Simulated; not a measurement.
# H8Cl2N4Zn, PBE: a self-consistent calculation at fixed positions

Program: an electronic-structure code (development build), plane waves with its own PAW datasets. The cell is strained, with displaced atoms. It was generated, and needn't be a real material.

## Input

Lengths are in Å, energies in eV and positions fractional. Keys for the starting density, mixing and convergence are left out.

```yaml
crystal:
  lattice:
    - [4.566623, 4.085444, 0.004792]
    - [4.43826, -3.939739, -0.082435]
    - [1.141978, -0.025903, -3.951538]
  atoms:
    - { symbol: H, position: [0.309393, 0.993623, 0.461126] }
    - { symbol: H, position: [0.999422, 0.67664, 0.557604] }
    - { symbol: H, position: [0.668494, 0.012617, 0.539454] }
    - { symbol: H, position: [0.992565, 0.33232, 0.456946] }
    - { symbol: Cl, position: [0.283635, 0.273077, 0.983232] }
    - { symbol: Cl, position: [0.705833, 0.710278, 0.012972] }
    - { symbol: "N", position: [0.242968, 0.831181, 0.636248] }
    - { symbol: "N", position: [0.147124, 0.749179, 0.37282] }
    - { symbol: "N", position: [0.777881, 0.155523, 0.369677] }
    - { symbol: "N", position: [0.832324, 0.226645, 0.64197] }
    - { symbol: H, position: [0.369367, 0.717378, 0.657801] }
    - { symbol: H, position: [0.275015, 0.614677, 0.333177] }
    - { symbol: H, position: [0.612399, 0.265008, 0.341709] }
    - { symbol: H, position: [0.742898, 0.386638, 0.679772] }
    - { symbol: Zn, position: [0.013575, 0.999735, 0.004043] }
kpoints:
  mp_grid: { grid: [3, 3, 5], shift: [0.5, 0.0, 0.5] }
magnetization:
  spin_polarized: false
scf:
  occupations: { method: fermi_dirac }
  lower_state_search: "off"
hamiltonian:
  pseudopotentials: { kind: paw }
  xc: pbe
basis:
  ecutwfc: 420
```

## Result

- Free energy: -7143.5672 eV per cell, -476.2378 eV per atom (its zero depends on the PAW datasets)
- Energy extrapolated to zero smearing: -7143.5672 eV per cell
- Valence electrons: 54
- k-points at the start of the run: 23
- Spin: not polarised

Electrons near each atom are the smooth valence density's integral over a sphere (radii in Å: H 0.66, Cl 1.28, N 1.02, Zn 1.40). The spheres may overlap, only waves up to 11 Å⁻¹ are summed, and the values aren't ionic charges.

| Atom | Electrons |
|---|---|
| H 1 | 0.79 |
| H 2 | 0.80 |
| H 3 | 0.77 |
| H 4 | 0.66 |
| Cl 5 | 6.23 |
| Cl 6 | 6.20 |
| N 7 | 5.35 |
| N 8 | 5.28 |
| N 9 | 5.37 |
| N 10 | 5.37 |
| H 11 | 1.05 |
| H 12 | 0.87 |
| H 13 | 0.76 |
| H 14 | 0.87 |
| Zn 15 | 11.39 |

Long-wave Fourier components of the smooth valence density, as its integral over the cell times exp(-iG·r), in electrons:

| h k l | d, Å | Re | Im |
|---|---|---|---|
| 1 0 0 | 5.985 | 13.3 | -0.79 |
| 0 1 0 | 5.768 | 13.1 | 0.16 |
| 1 1 0 | 4.312 | 16.1 | -0.78 |
| 1 -1 0 | 4.010 | 3.59 | -0.33 |
| 0 0 1 | 3.941 | 4.74 | 0.30 |
| 0 1 1 | 3.623 | 5.40 | -0.42 |
| 1 0 1 | 3.607 | 4.63 | -1.37 |
| 1 1 1 | 3.441 | -1.54 | -1.80 |
| 1 0 -1 | 3.047 | 2.75 | -0.14 |
| 2 0 0 | 2.993 | -7.75 | -1.31 |
| 0 1 -1 | 2.978 | 3.45 | -0.34 |
| 0 2 0 | 2.884 | -7.62 | -1.90 |
| 1 -1 -1 | 2.843 | 22.8 | -0.43 |
| 1 -1 1 | 2.780 | 22.4 | -1.84 |

This state isn't known to be the ground state.
